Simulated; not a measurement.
# Ba2P3Br2Au4, r2SCAN: a self-consistent calculation at fixed positions

Program: an electronic-structure code (development build), plane waves with its own PAW datasets. The cell is a known structure type with other elements put in, at an estimated volume. It was generated, and needn't be a real material.

## Input

Lengths are in Å, energies in eV and positions fractional. Keys for the starting density, mixing and convergence are left out.

```yaml
crystal:
  lattice:
    - [0.0, 5.990104, 0.0]
    - [5.990104, 0.0, 0.0]
    - [2.995052, 2.995052, -7.870931]
  atoms:
    - { symbol: Ba, position: [0.365, 0.365, 0.27] }
    - { symbol: Ba, position: [0.635, 0.635, 0.73] }
    - { symbol: P, position: [0.5, 0.0, 0.0] }
    - { symbol: P, position: [0.0, 0.5, 0.0] }
    - { symbol: P, position: [0.0, 0.0, 0.0] }
    - { symbol: Br, position: [0.75, 0.25, 0.5] }
    - { symbol: Br, position: [0.25, 0.75, 0.5] }
    - { symbol: Au, position: [0.25, 0.25, 0.0] }
    - { symbol: Au, position: [0.25, 0.75, 0.0] }
    - { symbol: Au, position: [0.75, 0.75, 0.0] }
    - { symbol: Au, position: [0.75, 0.25, 0.0] }
kpoints:
  mp_grid: { grid: [3, 3, 3], shift: [0.0, 0.0, 0.0] }
magnetization:
  spin_polarized: false
scf:
  occupations: { method: fermi_dirac }
  lower_state_search: "off"
hamiltonian:
  pseudopotentials: { kind: paw }
  xc: r2scan
basis:
  ecutwfc: 500
```

## Result

- Free energy: -72441.9272 eV per cell, -6585.6297 eV per atom (its zero depends on the PAW datasets)
- Energy extrapolated to zero smearing: -72441.8618 eV per cell
- Valence electrons: 125
- k-points at the start of the run: 6
- Spin: not polarised

Electrons near each atom are the smooth valence density's integral over a sphere (radii in Å: Ba 1.40, P 1.39, Br 1.40, Au 1.40). The spheres may overlap, only waves up to 11 Å⁻¹ are summed, and the values aren't ionic charges.

| Atom | Electrons |
|---|---|
| Ba 1 | 7.43 |
| Ba 2 | 7.43 |
| P 3 | 6.51 |
| P 4 | 6.51 |
| P 5 | 6.46 |
| Br 6 | 6.09 |
| Br 7 | 6.09 |
| Au 8 | 18.81 |
| Au 9 | 18.81 |
| Au 10 | 18.81 |
| Au 11 | 18.81 |

Long-wave Fourier components of the smooth valence density, as its integral over the cell times exp(-iG·r), in electrons:

| h k l | d, Å | Re | Im |
|---|---|---|---|
| 0 0 1 | 7.871 | 68.6 | 0.00 |
| 0 1 0 | 5.598 | -5.46 | 0.00 |
| 1 0 0 | 5.598 | -5.46 | 0.00 |
| 0 1 1 | 5.598 | -5.46 | 0.00 |
| 1 0 1 | 5.598 | -5.46 | 0.00 |
| 1 1 1 | 4.236 | -1.26 | 0.00 |
| 1 -1 0 | 4.236 | -1.26 | 0.00 |
| 0 1 -1 | 3.947 | 11.0 | 0.00 |
| 1 0 -1 | 3.947 | 11.0 | 0.00 |
| 0 1 2 | 3.947 | 11.0 | 0.00 |
| 1 0 2 | 3.947 | 11.0 | 0.00 |
| 0 0 2 | 3.936 | 63.4 | 0.00 |
| 1 1 0 | 3.730 | 4.38 | 0.00 |
| 1 -1 1 | 3.730 | 4.38 | 0.00 |

This state isn't known to be the ground state.
